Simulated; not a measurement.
# SnC4O4, a composed functional: a self-consistent calculation at fixed positions

Program: an electronic-structure code (development build), plane waves with its own PAW datasets. The system is an isolated atom, molecule or cluster in a periodic box.

## Input

Lengths are in Å, energies in eV and positions fractional. Keys for the starting density, mixing and convergence are left out.

```yaml
crystal:
  lattice:
    - [12.548727, 0.0, 0.0]
    - [0.0, 13.515983, 0.0]
    - [0.0, 0.0, 13.493464]
  atoms:
    - { symbol: Sn, position: [0.517726449, 0.501745158, 0.474612001] }
    - { symbol: C, position: [0.617088761, 0.631352476, 0.45583895] }
    - { symbol: O, position: [0.6664939, 0.694128296, 0.453136494] }
    - { symbol: C, position: [0.613605774, 0.375325874, 0.462458367] }
    - { symbol: O, position: [0.670551703, 0.305871704, 0.453908053] }
    - { symbol: C, position: [0.399581442, 0.495846191, 0.364416786] }
    - { symbol: O, position: [0.329448297, 0.501448838, 0.30638215] }
    - { symbol: C, position: [0.458178052, 0.499396475, 0.606966717] }
    - { symbol: O, position: [0.420397396, 0.503867548, 0.69361785] }
kpoints:
  mp_grid: { grid: [1, 1, 1], shift: [0.0, 0.0, 0.0] }
magnetization:
  spin_polarized: false
scf:
  occupations: { method: gaussian, width: 0.1342 }
  lower_state_search: "off"
hamiltonian:
  pseudopotentials: { kind: paw }
  xc: { exchange: r2scan, correlation: pbe }
basis:
  ecutwfc: 500
```

## Result

- Free energy: -9303.2603 eV per cell, -1033.6956 eV per atom (its zero depends on the PAW datasets)
- Energy extrapolated to zero smearing: -9303.2401 eV per cell
- Valence electrons: 54
- k-points at the start of the run: 1
- Spin: not polarised

Electrons near each atom are the smooth valence density's integral over a sphere (radii in Å: Sn 1.40, C 1.06, O 0.95). The spheres may overlap, only waves up to 11 Å⁻¹ are summed, and the values aren't ionic charges.

| Atom | Electrons |
|---|---|
| Sn 1 | 12.68 |
| C 2 | 5.38 |
| O 3 | 6.19 |
| C 4 | 4.66 |
| O 5 | 5.93 |
| C 6 | 4.68 |
| O 7 | 5.94 |
| C 8 | 4.42 |
| O 9 | 5.80 |

Long-wave Fourier components of the smooth valence density, as its integral over the cell times exp(-iG·r), in electrons:

| h k l | d, Å | Re | Im |
|---|---|---|---|
| 0 1 0 | 13.516 | -42.5 | 0.21 |
| 0 0 1 | 13.493 | -41.7 | -7.81 |
| 1 0 0 | 12.549 | -39.6 | 5.36 |
| 0 1 1 | 9.549 | 31.0 | 4.73 |
| 0 1 -1 | 9.549 | 31.0 | -4.90 |
| 1 1 0 | 9.196 | 33.2 | 2.64 |
| 1 -1 0 | 9.196 | 33.1 | 3.21 |
| 1 0 1 | 9.189 | 32.1 | -8.10 |
| 1 0 -1 | 9.189 | 29.8 | -13.6 |
| 1 1 1 | 7.599 | -24.0 | 2.09 |
| 1 1 -1 | 7.599 | -26.2 | 4.18 |
| 1 -1 1 | 7.599 | -23.9 | 1.43 |
| 1 -1 -1 | 7.599 | -26.1 | 4.08 |
| 0 2 0 | 6.758 | 21.7 | -0.34 |

This state isn't known to be the ground state.
